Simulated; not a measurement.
# Co2Cl4, PBE: a self-consistent calculation at fixed positions

Program: an electronic-structure code (development build), plane waves with its own PAW datasets. The cell is a known structure type with other elements put in, at an estimated volume. It was generated, and needn't be a real material.

## Input

Lengths are in Å, energies in eV and positions fractional. Keys for the starting density, mixing and convergence are left out.

```yaml
crystal:
  lattice:
    - [5.76544655, 0.0, 0.0]
    - [0.0, 5.76544655, 0.0]
    - [0.0, 0.0, 3.78992596]
  atoms:
    - { symbol: Co, position: [0.0, 0.0, 0.0], spin: 3.0 }
    - { symbol: Co, position: [0.5, 0.5, 0.5], spin: -3.0 }
    - { symbol: Cl, position: [0.304, 0.304, 0.0] }
    - { symbol: Cl, position: [0.696, 0.696, 0.0] }
    - { symbol: Cl, position: [0.804, 0.196, 0.5] }
    - { symbol: Cl, position: [0.196, 0.804, 0.5] }
kpoints:
  mp_grid: { grid: [3, 3, 5], shift: [0.0, 0.0, 0.0] }
magnetization:
  spin_polarized: true
scf:
  occupations: { method: fermi_dirac }
hamiltonian:
  pseudopotentials: { kind: paw }
  xc: pbe
basis:
  ecutwfc: 420
```

## Result

- Free energy: -14573.4194 eV per cell, -2428.9032 eV per atom (its zero depends on the PAW datasets)
- Energy extrapolated to zero smearing: -14573.3716 eV per cell
- Valence electrons: 62
- k-points at the start of the run: 12
- Spin: collinear
- Total spin moment of the cell: about 0.0 μB

Electrons near each atom are the smooth valence density's integral over a sphere (radii in Å: Co 1.39, Cl 1.28). The spheres may overlap, only waves up to 11 Å⁻¹ are summed, and the values aren't ionic charges. The spin moments are the program's own, from other spheres that don't overlap.

| Atom | Electrons | Spin moment, μB |
|---|---|---|
| Co 1 | 16.04 | 2.43 |
| Co 2 | 16.04 | -2.43 |
| Cl 3 | 6.23 | -0.03 |
| Cl 4 | 6.23 | -0.03 |
| Cl 5 | 6.23 | 0.03 |
| Cl 6 | 6.23 | 0.03 |

Long-wave Fourier components of the smooth valence density, as its integral over the cell times exp(-iG·r), in electrons:

| h k l | d, Å | Re | Im |
|---|---|---|---|
| 1 1 0 | 4.077 | 30.1 | 0.00 |
| 1 -1 0 | 4.077 | 30.1 | 0.00 |
| 0 1 1 | 3.167 | 20.5 | 0.00 |
| 0 1 -1 | 3.167 | 20.5 | 0.00 |
| 1 0 1 | 3.167 | 20.5 | 0.00 |
| 1 0 -1 | 3.167 | 20.5 | 0.00 |
| 0 2 0 | 2.883 | 14.3 | 0.00 |
| 2 0 0 | 2.883 | 14.3 | 0.00 |
| 1 1 1 | 2.776 | -11.0 | 0.00 |
| 1 1 -1 | 2.776 | -11.0 | 0.00 |
| 1 -1 1 | 2.776 | 11.0 | 0.00 |
| 1 -1 -1 | 2.776 | 11.0 | 0.00 |
| 1 2 0 | 2.578 | 6.46 | 0.00 |
| 1 -2 0 | 2.578 | -6.46 | 0.00 |

This state isn't known to be the ground state.
